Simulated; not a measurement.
# BaGeAg2Se4, r2SCAN: a self-consistent calculation at fixed positions

Program: an electronic-structure code (development build), plane waves with its own PAW datasets. The cell is a known structure type with other elements put in, at an estimated volume. It was generated, and needn't be a real material.

## Input

Lengths are in Å, energies in eV and positions fractional. Keys for the starting density, mixing and convergence are left out.

```yaml
crystal:
  lattice:
    - [-3.502132, 3.691133, 4.103638]
    - [3.502132, -3.691133, 4.103638]
    - [3.502132, 3.691133, -4.103638]
  atoms:
    - { symbol: Ba, position: [0.0, 0.0, 0.0] }
    - { symbol: Ge, position: [0.5, 0.5, 0.0] }
    - { symbol: Ag, position: [0.69269, 0.19269, 0.5] }
    - { symbol: Ag, position: [0.30731, 0.80731, 0.5] }
    - { symbol: Se, position: [0.52386, 0.53313, 0.40103] }
    - { symbol: Se, position: [0.1321, 0.12283, 0.59897] }
    - { symbol: Se, position: [0.47614, 0.87717, 0.00927] }
    - { symbol: Se, position: [0.8679, 0.46687, 0.99073] }
kpoints:
  mp_grid: { grid: [4, 4, 4], shift: [0.5, 0.5, 0.5] }
magnetization:
  spin_polarized: false
scf:
  occupations: { method: gaussian, width: 0.0398 }
  lower_state_search: "off"
hamiltonian:
  pseudopotentials: { kind: paw }
  xc: r2scan
basis:
  ecutwfc: 500
```

## Result

- Free energy: -47394.2582 eV per cell, -5924.2823 eV per atom (its zero depends on the PAW datasets)
- Energy extrapolated to zero smearing: -47394.2582 eV per cell
- Valence electrons: 126
- k-points at the start of the run: 17
- Spin: not polarised

Electrons near each atom are the smooth valence density's integral over a sphere (radii in Å: Ba 1.40, Ge 1.40, Ag 1.40, Se 1.40). The spheres may overlap, only waves up to 11 Å⁻¹ are summed, and the values aren't ionic charges.

| Atom | Electrons |
|---|---|
| Ba 1 | 7.30 |
| Ge 2 | 12.85 |
| Ag 3 | 18.06 |
| Ag 4 | 18.06 |
| Se 5 | 15.08 |
| Se 6 | 15.08 |
| Se 7 | 15.08 |
| Se 8 | 15.08 |

Long-wave Fourier components of the smooth valence density, as its integral over the cell times exp(-iG·r), in electrons:

| h k l | d, Å | Re | Im |
|---|---|---|---|
| 0 1 -1 | 5.489 | -25.9 | 0.00 |
| 1 0 0 | 5.489 | -25.9 | 0.00 |
| 0 1 0 | 5.328 | -1.03 | 0.00 |
| 1 0 -1 | 5.328 | -1.03 | 0.00 |
| 1 -1 0 | 5.081 | -9.11 | 0.00 |
| 0 0 1 | 5.081 | -9.11 | 0.00 |
| 1 1 -1 | 4.104 | -34.8 | 0.00 |
| 1 -1 1 | 3.691 | 5.81 | 0.00 |
| 1 -1 -1 | 3.502 | 2.20 | 0.00 |
| 0 2 -1 | 3.192 | 31.1 | 34.1 |
| 2 0 -1 | 3.192 | 31.1 | 34.1 |
| 1 1 0 | 3.192 | 31.1 | -34.1 |
| 1 1 -2 | 3.192 | 31.1 | -34.1 |
| 1 -2 1 | 3.034 | 7.32 | 23.5 |

This state isn't known to be the ground state.
